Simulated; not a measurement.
# Zn6Ge3La2, r2SCAN: a self-consistent calculation at fixed positions

Program: an electronic-structure code (development build), plane waves with its own PAW datasets. The cell is disordered. It was generated, and needn't be a real material.

## Input

Lengths are in Å, energies in eV and positions fractional. Keys for the starting density, mixing and convergence are left out.

```yaml
crystal:
  lattice:
    - [5.785024, 0.069493, -1.397626]
    - [-0.063993, 6.597193, 1.342211]
    - [-0.896807, 0.726858, 6.098363]
  atoms:
    - { symbol: Zn, position: [0.100612, 0.902183, 0.185877] }
    - { symbol: Zn, position: [0.771466, 0.757419, 0.344849] }
    - { symbol: Zn, position: [0.713225, 0.098425, 0.965647] }
    - { symbol: Ge, position: [0.81499, 0.170663, 0.484004] }
    - { symbol: Ge, position: [0.744128, 0.425406, 0.667465] }
    - { symbol: Ge, position: [0.140275, 0.488157, 0.902345] }
    - { symbol: La, position: [0.211207, 0.453562, 0.452641] }
    - { symbol: La, position: [0.28103, 0.90731, 0.703577] }
    - { symbol: Zn, position: [0.555725, 0.481221, 0.180772] }
    - { symbol: Zn, position: [0.7682, 0.668263, 0.90547] }
    - { symbol: Zn, position: [0.377029, 0.152397, 0.077486] }
kpoints:
  mp_grid: { grid: [3, 3, 4], shift: [0.0, 0.0, 0.5] }
magnetization:
  spin_polarized: false
scf:
  occupations: { method: cold, width: 0.1622 }
  lower_state_search: "off"
hamiltonian:
  pseudopotentials: { kind: paw }
  xc: r2scan
basis:
  ecutwfc: 500
```

## Result

- Free energy: -45391.8452 eV per cell, -4126.5314 eV per atom (its zero depends on the PAW datasets)
- Energy extrapolated to zero smearing: -45391.8443 eV per cell
- Valence electrons: 136
- k-points at the start of the run: 18
- Spin: not polarised

Electrons near each atom are the smooth valence density's integral over a sphere (radii in Å: Zn 1.40, Ge 1.40, La 1.40). The spheres may overlap, only waves up to 11 Å⁻¹ are summed, and the values aren't ionic charges.

| Atom | Electrons |
|---|---|
| Zn 1 | 11.41 |
| Zn 2 | 11.31 |
| Zn 3 | 11.43 |
| Ge 4 | 13.03 |
| Ge 5 | 13.32 |
| Ge 6 | 13.29 |
| La 7 | 8.30 |
| La 8 | 8.27 |
| Zn 9 | 11.60 |
| Zn 10 | 11.35 |
| Zn 11 | 11.44 |

Long-wave Fourier components of the smooth valence density, as its integral over the cell times exp(-iG·r), in electrons:

| h k l | d, Å | Re | Im |
|---|---|---|---|
| 0 1 0 | 6.376 | -10.6 | -5.40 |
| 1 0 0 | 5.512 | 3.90 | 20.2 |
| 0 0 1 | 5.467 | 13.3 | -3.22 |
| 0 1 1 | 5.013 | 7.73 | -8.20 |
| 1 0 -1 | 4.910 | -4.68 | -15.7 |
| 1 -1 -1 | 4.369 | 10.6 | 15.5 |
| 1 1 0 | 4.346 | 2.94 | 5.39 |
| 1 -1 0 | 4.014 | 1.56 | -13.7 |
| 0 1 -1 | 3.619 | -3.57 | 14.6 |
| 1 1 -1 | 3.540 | -26.1 | 19.0 |
| 1 0 1 | 3.310 | -12.5 | -5.85 |
| 1 1 1 | 3.279 | -6.91 | 4.71 |
| 0 2 1 | 3.239 | 13.0 | -7.61 |
| 0 2 0 | 3.188 | 13.9 | -5.38 |

This state isn't known to be the ground state.
